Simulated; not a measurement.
# Nb6Pt2, PBE with spin-orbit coupling: a self-consistent calculation at fixed positions

Program: an electronic-structure code (development build), plane waves with its own PAW datasets. The cell is a known structure type with other elements put in, at an estimated volume. It was generated, and needn't be a real material.

## Input

Lengths are in Å, energies in eV and positions fractional. Keys for the starting density, mixing and convergence are left out.

```yaml
crystal:
  lattice:
    - [5.23588613, 0.0, 0.0]
    - [0.0, 5.23588613, 0.0]
    - [0.0, 0.0, 5.23588613]
  atoms:
    - { symbol: Nb, position: [0.25, 0.0, 0.5], spin: 1, spin_axis: [0.0, 0.0, 1.0] }
    - { symbol: Nb, position: [0.5, 0.75, 0.0], spin: 1, spin_axis: [0.0, 0.0, 1.0] }
    - { symbol: Nb, position: [0.75, 0.0, 0.5], spin: 1, spin_axis: [0.0, 0.0, 1.0] }
    - { symbol: Nb, position: [0.5, 0.25, 0.0], spin: 1, spin_axis: [0.0, 0.0, 1.0] }
    - { symbol: Nb, position: [0.0, 0.5, 0.75], spin: 1, spin_axis: [0.0, 0.0, 1.0] }
    - { symbol: Nb, position: [0.0, 0.5, 0.25], spin: 1, spin_axis: [0.0, 0.0, 1.0] }
    - { symbol: Pt, position: [0.0, 0.0, 0.0] }
    - { symbol: Pt, position: [0.5, 0.5, 0.5] }
kpoints:
  mp_grid: { grid: [4, 4, 4], shift: [0.0, 0.0, 0.0] }
magnetization:
  noncollinear: true
  spin_orbit: true
scf:
  occupations: { method: fermi_dirac }
hamiltonian:
  pseudopotentials: { kind: paw_fr }
  xc: pbe
basis:
  ecutwfc: 420
```

## Result

- Free energy: -52438.5171 eV per cell, -6554.8146 eV per atom (its zero depends on the PAW datasets)
- Energy extrapolated to zero smearing: -52438.3677 eV per cell
- Valence electrons: 114
- k-points at the start of the run: 18
- Spin: spinor wavefunctions, with every site's spin moment under 0.01 μB

Electrons near each atom are the smooth valence density's integral over a sphere (radii in Å: Nb 1.40, Pt 1.40). The spheres may overlap, only waves up to 11 Å⁻¹ are summed, and the values aren't ionic charges.

| Atom | Electrons |
|---|---|
| Nb 1 | 11.40 |
| Nb 2 | 11.40 |
| Nb 3 | 11.40 |
| Nb 4 | 11.40 |
| Nb 5 | 11.40 |
| Nb 6 | 11.40 |
| Pt 7 | 17.06 |
| Pt 8 | 17.06 |

Long-wave Fourier components of the smooth valence density, as its integral over the cell times exp(-iG·r), in electrons:

| h k l | d, Å | Re | Im |
|---|---|---|---|
| 0 1 1 | 3.702 | 8.90 | 0.00 |
| 0 1 -1 | 3.702 | 8.90 | 0.00 |
| 1 0 1 | 3.702 | 8.90 | 0.00 |
| 1 0 -1 | 3.702 | 8.90 | 0.00 |
| 1 1 0 | 3.702 | 8.90 | 0.00 |
| 1 -1 0 | 3.702 | 8.90 | 0.00 |
| 0 0 2 | 2.618 | 30.4 | 0.00 |
| 0 2 0 | 2.618 | 30.4 | 0.00 |
| 2 0 0 | 2.618 | 30.4 | 0.00 |
| 0 1 2 | 2.342 | 19.3 | 0.00 |
| 0 1 -2 | 2.342 | 19.3 | 0.00 |
| 0 2 1 | 2.342 | -19.3 | 0.00 |
| 0 2 -1 | 2.342 | -19.3 | 0.00 |
| 1 0 2 | 2.342 | -19.3 | 0.00 |

This state isn't known to be the ground state.
